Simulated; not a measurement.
# Ca2Bi4, HSE06: a self-consistent calculation at fixed positions

Program: an electronic-structure code (development build), plane waves with its own PAW datasets. The cell is strained, with displaced atoms. It was generated, and needn't be a real material.

## Input

Lengths are in Å, energies in eV and positions fractional. Keys for the starting density, mixing and convergence are left out.

```yaml
crystal:
  lattice:
    - [4.693136, 0.001878, -0.00101]
    - [2.343155, -8.528962, 0.002957]
    - [0.000992, 0.001871, -4.611937]
  atoms:
    - { symbol: Ca, position: [0.127623, 0.784937, 0.712461] }
    - { symbol: Ca, position: [0.896065, 0.209865, 0.293271] }
    - { symbol: Bi, position: [0.348208, 0.152462, 0.814627] }
    - { symbol: Bi, position: [0.560936, 0.804245, 0.274287] }
    - { symbol: Bi, position: [0.753254, 0.477418, 0.727887] }
    - { symbol: Bi, position: [0.269597, 0.561543, 0.279112] }
kpoints:
  mp_grid: { grid: [3, 1, 3], shift: [0, 0, 0] }
magnetization:
  spin_polarized: false
scf:
  occupations: { method: methfessel_paxton, width: 0.1246 }
hamiltonian:
  pseudopotentials: { kind: paw }
  xc: hse06
basis:
  ecutwfc: 420
```

## Result

The hybrid ran on the mesh above. Its free energy and density were then corrected to a 4×2×4 mesh, by adding the change that a PBE run showed between the two meshes.

- Free energy: -53237.4337 eV per cell, -8872.9056 eV per atom (its zero depends on the PAW datasets)
- Valence electrons: 80
- k-points at the start of the run: 5
- Spin: not polarised

Electrons near each atom are the smooth valence density's integral over a sphere (radii in Å: Ca 1.40, Bi 1.40). The spheres may overlap, only waves up to 11 Å⁻¹ are summed, and the values aren't ionic charges.

| Atom | Electrons |
|---|---|
| Ca 1 | 8.55 |
| Ca 2 | 8.41 |
| Bi 3 | 12.87 |
| Bi 4 | 12.95 |
| Bi 5 | 12.86 |
| Bi 6 | 12.98 |

Long-wave Fourier components of the smooth valence density, as its integral over the cell times exp(-iG·r), in electrons:

| h k l | d, Å | Re | Im |
|---|---|---|---|
| 0 1 0 | 8.530 | -9.49 | 4.97 |
| 0 0 1 | 4.612 | -4.58 | -0.54 |
| 1 0 0 | 4.526 | -6.97 | -5.77 |
| 1 1 0 | 4.524 | 0.25 | -10.3 |
| 0 2 0 | 4.265 | -6.83 | -8.23 |
| 0 1 -1 | 4.058 | -5.50 | -6.27 |
| 0 1 1 | 4.056 | 13.8 | -3.97 |
| 1 -1 0 | 3.621 | -6.49 | 0.80 |
| 1 2 0 | 3.618 | -15.3 | 2.80 |
| 1 0 1 | 3.231 | -2.49 | 1.22 |
| 1 1 1 | 3.230 | -2.97 | -3.74 |
| 1 1 -1 | 3.229 | -8.72 | 5.95 |
| 1 0 -1 | 3.229 | -3.06 | -6.75 |
| 0 2 -1 | 3.132 | 0.99 | -8.60 |

This state isn't known to be the ground state.
